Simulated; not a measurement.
# OsGe2S4, PBE with spin-orbit coupling: a self-consistent calculation at fixed positions

Program: an electronic-structure code (development build), plane waves with its own PAW datasets. The cell is a known structure type with other elements put in, at an estimated volume. It was generated, and needn't be a real material.

## Input

Lengths are in Å, energies in eV and positions fractional. Keys for the starting density, mixing and convergence are left out.

```yaml
crystal:
  lattice:
    - [0.0, 5.401326, 0.0]
    - [5.401326, 0.0, 0.0]
    - [2.700663, 2.700663, -5.018079]
  atoms:
    - { symbol: Os, position: [0.0, 0.0, 0.0], spin: 2, spin_axis: [0.42825, 0.42825, -0.79574] }
    - { symbol: Ge, position: [0.5, 0.5, 0.0] }
    - { symbol: Ge, position: [0.75, 0.25, 0.5] }
    - { symbol: S, position: [0.4049, 0.4092, 0.7252] }
    - { symbol: S, position: [0.5908, 0.1301, 0.2748] }
    - { symbol: S, position: [0.8699, 0.8656, 0.7252] }
    - { symbol: S, position: [0.1344, 0.5951, 0.2748] }
kpoints:
  mp_grid: { grid: [4, 4, 4], shift: [0.0, 0.0, 0.0] }
magnetization:
  noncollinear: true
  spin_orbit: true
scf:
  occupations: { method: fermi_dirac }
hamiltonian:
  pseudopotentials: { kind: paw_fr }
  xc: pbe
basis:
  ecutwfc: 420
```

## Result

- Free energy: -23609.9170 eV per cell, -3372.8453 eV per atom (its zero depends on the PAW datasets)
- Energy extrapolated to zero smearing: -23609.8333 eV per cell
- Valence electrons: 68
- k-points at the start of the run: 64
- Spin: spinor wavefunctions
- Total spin moment of the cell: about (0.0, 0.0, -0.1) μB

Electrons near each atom are the smooth valence density's integral over a sphere (radii in Å: Os 1.40, Ge 1.40, S 1.32). The spheres may overlap, only waves up to 11 Å⁻¹ are summed, and the values aren't ionic charges. The spin moments are the program's own, under a smooth weight round each atom that overlaps its neighbours', so an atom can show some of a neighbour's spin and they needn't add up to the total.

| Atom | Electrons | Spin moment (x, y, z), μB |
|---|---|---|
| Os 1 | 14.57 | 0.01, 0.01, -0.04 |
| Ge 2 | 13.39 | 0.00, 0.00, 0.00 |
| Ge 3 | 13.37 | 0.00, 0.00, 0.00 |
| S 4 | 5.44 | 0.00, 0.00, 0.00 |
| S 5 | 5.44 | 0.00, 0.00, 0.00 |
| S 6 | 5.44 | 0.00, 0.00, 0.00 |
| S 7 | 5.44 | 0.00, 0.00, 0.00 |

Long-wave Fourier components of the smooth valence density, as its integral over the cell times exp(-iG·r), in electrons:

| h k l | d, Å | Re | Im |
|---|---|---|---|
| 0 0 1 | 5.018 | 10.1 | 0.00 |
| 0 1 0 | 4.756 | -0.44 | -11.4 |
| 0 1 1 | 4.756 | -0.44 | 11.4 |
| 1 0 0 | 4.756 | -0.44 | 11.4 |
| 1 0 1 | 4.756 | -0.44 | -11.4 |
| 1 1 1 | 3.819 | 11.3 | 0.00 |
| 1 -1 0 | 3.819 | 11.3 | 0.00 |
| 1 1 0 | 3.039 | 28.5 | 10.3 |
| 1 1 2 | 3.039 | 28.5 | -10.3 |
| 1 -1 1 | 3.039 | 28.5 | 10.3 |
| 1 -1 -1 | 3.039 | 28.5 | -10.3 |
| 0 1 2 | 2.844 | 0.25 | -9.25 |
| 0 1 -1 | 2.844 | 0.25 | 9.25 |
| 1 0 2 | 2.844 | 0.25 | 9.25 |

This state isn't known to be the ground state.
